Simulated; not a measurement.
# Bi2K2Te2, r2SCAN: a self-consistent calculation at fixed positions

Program: an electronic-structure code (development build), plane waves with its own PAW datasets. The cell is a known structure type with other elements put in, at an estimated volume. It was generated, and needn't be a real material.

## Input

Lengths are in Å, energies in eV and positions fractional. Keys for the starting density, mixing and convergence are left out.

```yaml
crystal:
  lattice:
    - [2.411554, 4.176931, 0.0]
    - [-2.411554, 4.176931, 0.0]
    - [0.0, 0.0, 10.760073]
  atoms:
    - { symbol: Bi, position: [0.3333, 0.3334, 0.75] }
    - { symbol: Bi, position: [0.6666, 0.6667, 0.25] }
    - { symbol: K, position: [0.0, 0.0, 0.0] }
    - { symbol: K, position: [0.0, 0.0, 0.5] }
    - { symbol: Te, position: [0.3333, 0.3334, 0.25] }
    - { symbol: Te, position: [0.6666, 0.6667, 0.75] }
kpoints:
  mp_grid: { grid: [4, 4, 2], shift: [0.0, 0.0, 0.0] }
magnetization:
  spin_polarized: false
scf:
  occupations: { method: fermi_dirac }
  lower_state_search: "off"
hamiltonian:
  pseudopotentials: { kind: paw }
  xc: r2scan
basis:
  ecutwfc: 500
```

## Result

- Free energy: -41897.3675 eV per cell, -6982.8946 eV per atom (its zero depends on the PAW datasets)
- Energy extrapolated to zero smearing: -41897.3286 eV per cell
- Valence electrons: 80
- k-points at the start of the run: 14
- Spin: not polarised

Electrons near each atom are the smooth valence density's integral over a sphere (radii in Å: Bi 1.40, K 1.40, Te 1.40). The spheres may overlap, only waves up to 11 Å⁻¹ are summed, and the values aren't ionic charges.

| Atom | Electrons |
|---|---|
| Bi 1 | 13.00 |
| Bi 2 | 13.00 |
| K 3 | 7.81 |
| K 4 | 7.81 |
| Te 5 | 14.27 |
| Te 6 | 14.27 |

Long-wave Fourier components of the smooth valence density, as its integral over the cell times exp(-iG·r), in electrons:

| h k l | d, Å | Re | Im |
|---|---|---|---|
| 0 0 2 | 5.380 | -36.0 | 0.00 |
| 0 1 0 | 4.177 | -9.92 | 0.01 |
| 1 0 0 | 4.177 | -9.92 | -0.01 |
| 1 1 0 | 4.177 | -9.91 | 0.00 |
| 0 1 1 | 3.894 | -2.41 | 0.00 |
| 0 1 -1 | 3.894 | 2.41 | 0.00 |
| 1 0 1 | 3.894 | -2.41 | 0.00 |
| 1 0 -1 | 3.894 | 2.41 | 0.00 |
| 1 1 1 | 3.894 | 2.41 | 0.00 |
| 1 1 -1 | 3.894 | -2.41 | 0.00 |
| 0 1 2 | 3.299 | 29.7 | -0.01 |
| 0 1 -2 | 3.299 | 29.7 | -0.01 |
| 1 0 2 | 3.299 | 29.7 | 0.01 |
| 1 0 -2 | 3.299 | 29.7 | 0.01 |

This state isn't known to be the ground state.
